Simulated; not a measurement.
# Ga4Te8Sr2, r2SCAN: a self-consistent calculation at fixed positions

Program: an electronic-structure code (development build), plane waves with its own PAW datasets. The cell is a slab in vacuum. It was generated, and needn't be a real material.

## Input

Lengths are in Å, energies in eV and positions fractional. Keys for the starting density, mixing and convergence are left out.

```yaml
crystal:
  lattice:
    - [6.916497, 0.0, 0.0]
    - [-3.211487, 5.838565, 0.0]
    - [0.0, 0.0, 26.67034947]
  atoms:
    - { symbol: Ga, position: [0.235901, 0.756856, 0.31870599] }
    - { symbol: Ga, position: [0.769241, 0.240012, 0.32332089] }
    - { symbol: Ga, position: [0.753035, 0.249331, 0.5301982] }
    - { symbol: Ga, position: [0.241225, 0.760265, 0.5470711] }
    - { symbol: Te, position: [0.502342, 0.035301, 0.6111438] }
    - { symbol: Te, position: [0.017942, 0.516305, 0.68129402] }
    - { symbol: Te, position: [0.521281, 0.988942, 0.4631966] }
    - { symbol: Te, position: [0.043883, 0.49113, 0.39735149] }
    - { symbol: Te, position: [0.677758, 0.819303, 0.32137197] }
    - { symbol: Te, position: [0.360846, 0.1817, 0.32018055] }
    - { symbol: Te, position: [0.823417, 0.700378, 0.53133262] }
    - { symbol: Te, position: [0.185281, 0.316646, 0.53876979] }
    - { symbol: Sr, position: [0.550375, 0.550041, 0.65511777] }
    - { symbol: Sr, position: [0.477909, 0.456567, 0.42267094] }
kpoints:
  mp_grid: { grid: [3, 3, 1], shift: [0.0, 0.0, 0.0] }
magnetization:
  spin_polarized: false
scf:
  occupations: { method: fermi_dirac }
  lower_state_search: "off"
hamiltonian:
  pseudopotentials: { kind: paw }
  xc: r2scan
efield:
  axis: 3
  dipole_correction: true
  amplitude: 0.292
basis:
  ecutwfc: 500
```

## Result

- Free energy: -78237.0033 eV per cell, -5588.3574 eV per atom (its zero depends on the PAW datasets)
- Energy extrapolated to zero smearing: -78236.8661 eV per cell
- Valence electrons: 200
- k-points at the start of the run: 5
- Spin: not polarised

Electrons near each atom are the smooth valence density's integral over a sphere (radii in Å: Ga 1.40, Te 1.40, Sr 1.40). The spheres may overlap, only waves up to 11 Å⁻¹ are summed, and the values aren't ionic charges.

| Atom | Electrons |
|---|---|
| Ga 1 | 11.84 |
| Ga 2 | 11.86 |
| Ga 3 | 11.96 |
| Ga 4 | 11.87 |
| Te 5 | 14.17 |
| Te 6 | 13.99 |
| Te 7 | 14.20 |
| Te 8 | 14.14 |
| Te 9 | 14.12 |
| Te 10 | 14.20 |
| Te 11 | 14.08 |
| Te 12 | 14.05 |
| Sr 13 | 7.89 |
| Sr 14 | 7.98 |

Long-wave Fourier components of the smooth valence density, as its integral over the cell times exp(-iG·r), in electrons:

| h k l | d, Å | Re | Im |
|---|---|---|---|
| 0 0 1 | 26.670 | -142 | -23.9 |
| 0 0 2 | 13.335 | 27.5 | 12.6 |
| 0 0 3 | 8.890 | 34.4 | 25.7 |
| 0 0 4 | 6.668 | -7.64 | -50.4 |
| 1 0 0 | 6.060 | -15.3 | -0.51 |
| 1 0 1 | 5.910 | 11.7 | 10.6 |
| 1 0 -1 | 5.910 | 11.2 | -10.5 |
| 1 -1 0 | 5.840 | -50.4 | 1.76 |
| 0 1 0 | 5.839 | -11.1 | -0.63 |
| 1 -1 1 | 5.705 | 38.7 | -3.90 |
| 1 -1 -1 | 5.705 | 32.2 | -0.47 |
| 0 1 1 | 5.704 | 3.86 | -12.8 |
| 0 1 -1 | 5.704 | 9.82 | 16.3 |
| 1 0 2 | 5.517 | -2.88 | -3.66 |

This state isn't known to be the ground state.
